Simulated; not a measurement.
# Ti2Ga4, a composed functional: a self-consistent calculation at fixed positions

Program: an electronic-structure code (development build), plane waves with its own PAW datasets. The cell is a known structure type with other elements put in, at an estimated volume. It was generated, and needn't be a real material.

## Input

Lengths are in Å, energies in eV and positions fractional. Keys for the starting density, mixing and convergence are left out.

```yaml
crystal:
  lattice:
    - [0.0, 2.504593, 4.279219]
    - [0.0, -2.504593, 4.279219]
    - [4.41366, 2.504593, 0.0]
  atoms:
    - { symbol: Ti, position: [0.0, 0.0, 0.0] }
    - { symbol: Ti, position: [0.25, 0.25, 0.5] }
    - { symbol: Ga, position: [0.667, 0.333, 0.666] }
    - { symbol: Ga, position: [0.333, 0.667, 0.334] }
    - { symbol: Ga, position: [0.583, 0.917, 0.834] }
    - { symbol: Ga, position: [0.917, 0.583, 0.166] }
kpoints:
  mp_grid: { grid: [5, 5, 4], shift: [0.5, 0.5, 0.0] }
magnetization:
  spin_polarized: false
scf:
  occupations: { method: fermi_dirac, width: 0.0552 }
  lower_state_search: "off"
hamiltonian:
  pseudopotentials: { kind: paw }
  xc: { exchange: slater, correlation: lda }
basis:
  ecutwfc: 420
```

## Result

- Free energy: -19729.7781 eV per cell, -3288.2964 eV per atom (its zero depends on the PAW datasets)
- Energy extrapolated to zero smearing: -19729.7418 eV per cell
- Valence electrons: 76
- k-points at the start of the run: 33
- Spin: not polarised

Electrons near each atom are the smooth valence density's integral over a sphere (radii in Å: Ti 1.40, Ga 1.40). The spheres may overlap, only waves up to 11 Å⁻¹ are summed, and the values aren't ionic charges.

| Atom | Electrons |
|---|---|
| Ti 1 | 10.94 |
| Ti 2 | 10.94 |
| Ga 3 | 12.26 |
| Ga 4 | 12.26 |
| Ga 5 | 12.26 |
| Ga 6 | 12.26 |

Long-wave Fourier components of the smooth valence density, as its integral over the cell times exp(-iG·r), in electrons:

| h k l | d, Å | Re | Im |
|---|---|---|---|
| 0 1 0 | 3.882 | -1.52 | 1.52 |
| 0 1 -1 | 3.882 | -1.52 | -1.52 |
| 1 0 0 | 3.882 | -1.52 | 1.52 |
| 1 0 1 | 3.882 | -1.52 | -1.52 |
| 1 1 1 | 3.072 | -3.78 | 0.00 |
| 1 1 -1 | 3.072 | -3.78 | 0.00 |
| 0 1 1 | 2.433 | 22.0 | 22.0 |
| 0 1 -2 | 2.433 | 22.0 | -22.0 |
| 1 0 2 | 2.433 | 22.0 | -22.0 |
| 1 0 -1 | 2.433 | 22.0 | 22.0 |
| 1 2 0 | 2.387 | -2.04 | -2.04 |
| 1 2 -1 | 2.387 | -2.04 | 2.04 |
| 2 1 0 | 2.387 | -2.04 | -2.04 |
| 2 1 1 | 2.387 | -2.04 | 2.04 |

This state isn't known to be the ground state.
